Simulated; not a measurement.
# Ga2BO6, a composed functional: a self-consistent calculation at fixed positions

Program: an electronic-structure code (development build), plane waves with its own PAW datasets. The cell is a crystal's, with a point defect. It was generated, and needn't be a real material.

## Input

Lengths are in Å, energies in eV and positions fractional. Keys for the starting density, mixing and convergence are left out.

```yaml
crystal:
  lattice:
    - [2.411786, 4.110409, 0.036701]
    - [-2.28188, 4.035408, 0.013509]
    - [-0.019299, -2.685271, 4.775273]
  atoms:
    - { symbol: Ga, position: [0.002737, 0.972863, 0.993218] }
    - { symbol: Ga, position: [0.509671, 0.48953, 0.522162] }
    - { symbol: B, position: [0.743748, 0.740924, 0.252055] }
    - { symbol: O, position: [0.548711, 0.229469, 0.736348] }
    - { symbol: O, position: [0.926775, 0.555204, 0.735284] }
    - { symbol: O, position: [0.244559, 0.95587, 0.755147] }
    - { symbol: O, position: [0.448215, 0.719713, 0.223261] }
    - { symbol: O, position: [0.007681, 0.479251, 0.256539] }
    - { symbol: O, position: [0.790947, 0.048747, 0.280233] }
kpoints:
  mp_grid: { grid: [5, 5, 4], shift: [0.5, 0.5, 0.5] }
magnetization:
  spin_polarized: false
scf:
  occupations: { method: fermi_dirac }
  lower_state_search: "off"
hamiltonian:
  pseudopotentials: { kind: paw }
  xc: { exchange: pbe, correlation: lyp }
total_charge: -1
basis:
  ecutwfc: 420
```

## Result

- Free energy: -11120.0687 eV per cell, -1235.5632 eV per atom (its zero depends on the PAW datasets)
- Energy extrapolated to zero smearing: -11119.9793 eV per cell
- Valence electrons: 66
- k-points at the start of the run: 50
- Spin: not polarised

Electrons near each atom are the smooth valence density's integral over a sphere (radii in Å: Ga 1.40, B 1.15, O 0.95). The spheres may overlap, only waves up to 11 Å⁻¹ are summed, and the values aren't ionic charges.

| Atom | Electrons |
|---|---|
| Ga 1 | 12.54 |
| Ga 2 | 12.59 |
| B 3 | 5.58 |
| O 4 | 5.56 |
| O 5 | 5.57 |
| O 6 | 5.51 |
| O 7 | 5.90 |
| O 8 | 6.04 |
| O 9 | 5.84 |

Long-wave Fourier components of the smooth valence density, as its integral over the cell times exp(-iG·r), in electrons:

| h k l | d, Å | Re | Im |
|---|---|---|---|
| 0 0 1 | 4.792 | -1.06 | 0.07 |
| 1 0 0 | 3.978 | 1.43 | 3.89 |
| 1 1 -1 | 3.905 | 0.94 | -1.35 |
| 0 1 0 | 3.861 | -0.66 | 3.52 |
| 1 1 0 | 3.561 | 15.4 | 0.47 |
| 1 0 -1 | 3.554 | 12.5 | 0.16 |
| 0 1 -1 | 3.505 | 12.7 | 2.57 |
| 1 0 1 | 2.729 | 20.3 | -4.30 |
| 1 1 -2 | 2.678 | 21.3 | 3.41 |
| 0 1 1 | 2.673 | 21.1 | 4.04 |
| 0 0 2 | 2.396 | -7.08 | -2.10 |
| 2 1 -1 | 2.382 | 5.41 | 1.00 |
| 1 1 1 | 2.362 | 0.10 | 0.07 |
| 1 -1 0 | 2.346 | 6.84 | -4.00 |

This state isn't known to be the ground state.
